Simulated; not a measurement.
# Pb2Tl4Zr2Se8, PBEsol: a self-consistent calculation at fixed positions

Program: an electronic-structure code (development build), plane waves with its own PAW datasets. The cell is a slab in vacuum. It was generated, and needn't be a real material.

## Input

Lengths are in Å, energies in eV and positions fractional. Keys for the starting density, mixing and convergence are left out.

```yaml
crystal:
  lattice:
    - [10.735973, 0.0, 0.0]
    - [-1.61867, 8.782261, 0.0]
    - [0.0, 0.0, 11.923656]
  atoms:
    - { symbol: Pb, position: [0.005137, 0.279262, 0.301215] }
    - { symbol: Pb, position: [0.632275, 0.195639, 0.210059] }
    - { symbol: Tl, position: [0.007267, 0.773416, 0.308091] }
    - { symbol: Tl, position: [0.257157, 0.588743, 0.104742] }
    - { symbol: Tl, position: [0.624297, 0.68855, 0.201437] }
    - { symbol: Tl, position: [0.912639, 0.520389, 0.02661] }
    - { symbol: Zr, position: [0.265263, 0.103818, 0.11528] }
    - { symbol: Zr, position: [0.902483, 0.028116, 0.021643] }
    - { symbol: Se, position: [0.425696, 0.358254, 0.177713] }
    - { symbol: Se, position: [0.086874, 0.861587, 0.066109] }
    - { symbol: Se, position: [0.208654, 0.09794, 0.334161] }
    - { symbol: Se, position: [0.080978, 0.256828, 0.065786] }
    - { symbol: Se, position: [0.813187, 0.478993, 0.286951] }
    - { symbol: Se, position: [0.43453, 0.932179, 0.150905] }
    - { symbol: Se, position: [0.830411, 0.990659, 0.226691] }
    - { symbol: Se, position: [0.209231, 0.541064, 0.351351] }
kpoints:
  mp_grid: { grid: [2, 2, 1], shift: [0.5, 0.5, 0.0] }
magnetization:
  spin_polarized: false
scf:
  occupations: { method: gaussian, width: 0.0477 }
  lower_state_search: "off"
hamiltonian:
  pseudopotentials: { kind: paw }
  xc: pbesol
basis:
  ecutwfc: 420
```

## Result

- Free energy: -120346.4831 eV per cell, -7521.6552 eV per atom (its zero depends on the PAW datasets)
- Energy extrapolated to zero smearing: -120346.4831 eV per cell
- Valence electrons: 232
- k-points at the start of the run: 2
- Spin: not polarised

Electrons near each atom are the smooth valence density's integral over a sphere (radii in Å: Pb 1.40, Tl 1.40, Zr 1.40, Se 1.40). The spheres may overlap, only waves up to 11 Å⁻¹ are summed, and the values aren't ionic charges.

| Atom | Electrons |
|---|---|
| Pb 1 | 11.88 |
| Pb 2 | 11.86 |
| Tl 3 | 11.16 |
| Tl 4 | 11.16 |
| Tl 5 | 11.15 |
| Tl 6 | 11.14 |
| Zr 7 | 9.98 |
| Zr 8 | 9.97 |
| Se 9 | 14.91 |
| Se 10 | 14.99 |
| Se 11 | 14.87 |
| Se 12 | 15.08 |
| Se 13 | 14.88 |
| Se 14 | 14.94 |
| Se 15 | 14.98 |
| Se 16 | 14.77 |

Long-wave Fourier components of the smooth valence density, as its integral over the cell times exp(-iG·r), in electrons:

| h k l | d, Å | Re | Im |
|---|---|---|---|
| 0 0 1 | 11.924 | 65.7 | -164 |
| 1 0 0 | 10.558 | 45.6 | -24.5 |
| 0 1 0 | 8.782 | 7.49 | -17.5 |
| 1 0 1 | 7.905 | -1.41 | -20.7 |
| 1 0 -1 | 7.905 | 20.8 | 9.49 |
| 1 -1 0 | 7.448 | 8.74 | -2.59 |
| 0 1 1 | 7.071 | 2.50 | -6.02 |
| 0 1 -1 | 7.071 | 31.7 | 1.69 |
| 1 -1 1 | 6.317 | 2.20 | -6.36 |
| 1 -1 -1 | 6.317 | 8.33 | 6.16 |
| 1 1 0 | 6.220 | -3.67 | -3.42 |
| 0 0 2 | 5.962 | -45.0 | -41.6 |
| 1 1 1 | 5.515 | 4.92 | 1.43 |
| 1 1 -1 | 5.515 | 4.34 | -7.44 |

This state isn't known to be the ground state.
